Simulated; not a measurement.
# Pt2Eu, PBE: a self-consistent calculation at fixed positions

Program: an electronic-structure code (development build), plane waves with its own PAW datasets. The cell is a slab in vacuum. It was generated, and needn't be a real material.

## Input

Lengths are in Å, energies in eV and positions fractional. Keys for the starting density, mixing and convergence are left out.

```yaml
crystal:
  lattice:
    - [4.248748, 0.0, 0.0]
    - [-0.010643, 4.189055, 0.0]
    - [0.0, 0.0, 19.26550718]
  atoms:
    - { symbol: Pt, position: [0.826627, 0.403764, 0.45513144], spin: 0.0 }
    - { symbol: Pt, position: [0.373192, 0.813081, 0.44120302], spin: 0.0 }
    - { symbol: Eu, position: [0.458766, 0.376272, 0.55879698], spin: 7.0 }
kpoints:
  mp_grid: { grid: [4, 4, 1], shift: [0.5, 0.5, 0.0] }
magnetization:
  spin_polarized: true
  magnetic_field: 31.31
scf:
  occupations: { method: fermi_dirac }
hamiltonian:
  pseudopotentials: { kind: paw }
  xc: pbe
efield:
  axis: 3
  dipole_correction: true
basis:
  ecutwfc: 420
```

## Result

- Free energy: -33810.9415 eV per cell, -11270.3138 eV per atom (its zero depends on the PAW datasets)
- Energy extrapolated to zero smearing: -33810.8521 eV per cell
- Valence electrons: 53
- k-points at the start of the run: 8
- Spin: collinear
- Total spin moment of the cell: about 6.8 μB

Electrons near each atom are the smooth valence density's integral over a sphere (radii in Å: Pt 1.40, Eu 1.40). The spheres may overlap, only waves up to 11 Å⁻¹ are summed, and the values aren't ionic charges. The spin moments are the program's own, from other spheres that don't overlap.

| Atom | Electrons | Spin moment, μB |
|---|---|---|
| Pt 1 | 16.83 | -0.07 |
| Pt 2 | 16.71 | -0.05 |
| Eu 3 | 14.91 | 6.56 |

Long-wave Fourier components of the smooth valence density, as its integral over the cell times exp(-iG·r), in electrons:

| h k l | d, Å | Re | Im |
|---|---|---|---|
| 0 0 1 | 19.265 | -49.2 | -5.41 |
| 0 0 2 | 9.633 | 38.8 | 10.1 |
| 0 0 3 | 6.422 | -24.5 | -13.3 |
| 0 0 4 | 4.816 | 9.26 | 14.6 |
| 1 0 0 | 4.249 | -15.2 | -0.76 |
| 0 1 0 | 4.189 | -14.7 | -3.70 |
| 1 0 1 | 4.149 | 14.8 | -2.16 |
| 1 0 -1 | 4.149 | 12.8 | 2.87 |
| 0 1 1 | 4.093 | 19.3 | 1.73 |
| 0 1 -1 | 4.093 | 8.48 | 5.51 |
| 1 0 2 | 3.887 | -12.0 | 5.35 |
| 1 0 -2 | 3.887 | -8.14 | -3.92 |
| 0 0 5 | 3.853 | 4.21 | -14.2 |
| 0 1 2 | 3.841 | -21.2 | -0.13 |

This state isn't known to be the ground state.
